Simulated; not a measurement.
# Se4Ge4Rh4, PBE: a self-consistent calculation at fixed positions

Program: an electronic-structure code (development build), plane waves with its own PAW datasets. The cell is a known structure type with other elements put in, then strained and with its atoms displaced. It was generated, and needn't be a real material.

## Input

Lengths are in Å, energies in eV and positions fractional. Keys for the starting density, mixing and convergence are left out.

```yaml
crystal:
  lattice:
    - [6.809621, 0.028286, 0.085546]
    - [0.016928, 4.111343, -0.013788]
    - [0.105114, -0.028309, 8.274211]
  atoms:
    - { symbol: Se, position: [0.004193, 0.279573, 0.829497] }
    - { symbol: Se, position: [0.503753, 0.716432, 0.313772] }
    - { symbol: Se, position: [0.526695, 0.294223, 0.684056] }
    - { symbol: Se, position: [0.943151, 0.770554, 0.15775] }
    - { symbol: Ge, position: [0.141997, 0.275939, 0.460221] }
    - { symbol: Ge, position: [0.378672, 0.761002, 0.938226] }
    - { symbol: Ge, position: [0.645691, 0.196401, 0.066632] }
    - { symbol: Ge, position: [0.850801, 0.692275, 0.576438] }
    - { symbol: Rh, position: [0.73138, 0.272736, 0.338363] }
    - { symbol: Rh, position: [0.719328, 0.69995, 0.871988] }
    - { symbol: Rh, position: [0.258956, 0.254728, 0.142054] }
    - { symbol: Rh, position: [0.241659, 0.712591, 0.637145] }
kpoints:
  mp_grid: { grid: [3, 5, 2], shift: [0.0, 0.0, 0.5] }
magnetization:
  spin_polarized: false
scf:
  occupations: { method: fermi_dirac }
  lower_state_search: "off"
hamiltonian:
  pseudopotentials: { kind: paw }
  xc: pbe
basis:
  ecutwfc: 420
```

## Result

- Free energy: -64666.9698 eV per cell, -5388.9141 eV per atom (its zero depends on the PAW datasets)
- Energy extrapolated to zero smearing: -64666.8081 eV per cell
- Valence electrons: 188
- k-points at the start of the run: 15
- Spin: not polarised

Electrons near each atom are the smooth valence density's integral over a sphere (radii in Å: Se 1.40, Ge 1.40, Rh 1.40). The spheres may overlap, only waves up to 11 Å⁻¹ are summed, and the values aren't ionic charges.

| Atom | Electrons |
|---|---|
| Se 1 | 14.80 |
| Se 2 | 14.93 |
| Se 3 | 14.85 |
| Se 4 | 14.75 |
| Ge 5 | 12.76 |
| Ge 6 | 12.87 |
| Ge 7 | 13.01 |
| Ge 8 | 12.71 |
| Rh 9 | 16.22 |
| Rh 10 | 16.35 |
| Rh 11 | 15.98 |
| Rh 12 | 16.14 |

Long-wave Fourier components of the smooth valence density, as its integral over the cell times exp(-iG·r), in electrons:

| h k l | d, Å | Re | Im |
|---|---|---|---|
| 0 0 1 | 8.272 | 5.58 | 0.62 |
| 1 0 0 | 6.808 | -6.98 | 8.78 |
| 1 0 1 | 5.323 | -1.44 | 8.88 |
| 1 0 -1 | 5.192 | -10.4 | 2.20 |
| 0 0 2 | 4.136 | -8.95 | -6.40 |
| 0 1 0 | 4.111 | -17.6 | -0.52 |
| 0 1 -1 | 3.692 | 21.8 | 11.6 |
| 0 1 1 | 3.671 | 0.19 | -7.66 |
| 1 0 2 | 3.575 | -13.3 | -12.6 |
| 1 1 0 | 3.532 | -3.51 | -4.33 |
| 1 -1 0 | 3.506 | 3.19 | 1.06 |
| 1 0 -2 | 3.496 | 24.3 | -0.25 |
| 2 0 0 | 3.404 | -10.0 | -4.43 |
| 1 1 1 | 3.257 | 0.66 | -0.58 |

This state isn't known to be the ground state.
